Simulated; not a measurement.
# Cu2K2Te2Ge2P2O6H2, PBE: a self-consistent calculation at fixed positions

Program: an electronic-structure code (development build), plane waves with its own PAW datasets. The cell is a stack of two films. It was generated, and needn't be a real material.

## Input

Lengths are in Å, energies in eV and positions fractional. Keys for the starting density, mixing and convergence are left out.

```yaml
crystal:
  lattice:
    - [4.380191, 0.027588, 0.036324]
    - [0.905258, 8.271441, 0.030866]
    - [0.077075, 0.027299, 9.46257]
  atoms:
    - { symbol: Cu, position: [0.512704, 0.351444, 0.24297] }
    - { symbol: Cu, position: [0.010814, 0.837873, 0.396121] }
    - { symbol: K, position: [0.00588, 0.599994, 0.092739] }
    - { symbol: K, position: [0.0313, 0.078302, 0.085166] }
    - { symbol: Te, position: [0.520747, 0.832643, 0.234378] }
    - { symbol: Te, position: [0.996507, 0.315954, 0.438233] }
    - { symbol: Ge, position: [0.025787, 0.222711, 0.748251] }
    - { symbol: Ge, position: [0.355476, 0.64811, 0.622512] }
    - { symbol: P, position: [0.623741, 0.041242, 0.566387] }
    - { symbol: P, position: [0.594657, 0.904034, 0.901206] }
    - { symbol: O, position: [0.395155, 0.233735, 0.622223] }
    - { symbol: O, position: [0.834858, 0.458913, 0.554916] }
    - { symbol: O, position: [0.512818, 0.871781, 0.552921] }
    - { symbol: O, position: [0.380981, 0.960771, 0.803361] }
    - { symbol: O, position: [0.937823, 0.004504, 0.642326] }
    - { symbol: O, position: [0.805017, 0.012469, 0.921721] }
    - { symbol: H, position: [0.336639, 0.47416, 0.905083] }
    - { symbol: H, position: [0.754349, 0.719254, 0.842948] }
kpoints:
  mp_grid: { grid: [4, 2, 2], shift: [0.5, 0.0, 0.5] }
magnetization:
  spin_polarized: false
scf:
  occupations: { method: fermi_dirac }
  lower_state_search: "off"
hamiltonian:
  pseudopotentials: { kind: paw }
  xc: pbe
basis:
  ecutwfc: 420
```

## Result

- Free energy: -43811.5214 eV per cell, -2433.9734 eV per atom (its zero depends on the PAW datasets)
- Energy extrapolated to zero smearing: -43811.4155 eV per cell
- Valence electrons: 164
- k-points at the start of the run: 8
- Spin: not polarised

Electrons near each atom are the smooth valence density's integral over a sphere (radii in Å: Cu 1.40, K 1.40, Te 1.40, Ge 1.40, P 1.39, O 0.95, H 0.66). The spheres may overlap, only waves up to 11 Å⁻¹ are summed, and the values aren't ionic charges.

| Atom | Electrons |
|---|---|
| Cu 1 | 18.13 |
| Cu 2 | 18.18 |
| K 3 | 7.88 |
| K 4 | 8.19 |
| Te 5 | 14.15 |
| Te 6 | 14.63 |
| Ge 7 | 12.58 |
| Ge 8 | 12.26 |
| P 9 | 7.07 |
| P 10 | 8.96 |
| O 11 | 5.63 |
| O 12 | 5.78 |
| O 13 | 5.83 |
| O 14 | 6.04 |
| O 15 | 5.82 |
| O 16 | 6.13 |
| H 17 | 0.54 |
| H 18 | 0.60 |

Long-wave Fourier components of the smooth valence density, as its integral over the cell times exp(-iG·r), in electrons:

| h k l | d, Å | Re | Im |
|---|---|---|---|
| 0 0 1 | 9.461 | -32.7 | -10.0 |
| 0 1 0 | 8.265 | 17.8 | -1.37 |
| 0 1 1 | 6.242 | 15.1 | 10.3 |
| 0 1 -1 | 6.207 | -2.24 | -13.0 |
| 0 0 2 | 4.731 | -12.0 | -9.91 |
| 1 0 0 | 4.351 | 8.13 | -1.23 |
| 0 2 0 | 4.133 | -16.4 | 32.5 |
| 0 1 2 | 4.116 | -1.81 | 23.5 |
| 0 1 -2 | 4.096 | 2.92 | -2.62 |
| 1 1 0 | 4.046 | 10.7 | -5.22 |
| 1 0 1 | 3.977 | -0.48 | 12.9 |
| 1 0 -1 | 3.929 | -15.3 | -3.44 |
| 0 2 1 | 3.795 | 57.2 | -9.53 |
| 0 2 -1 | 3.780 | -17.1 | -34.0 |

This state isn't known to be the ground state.
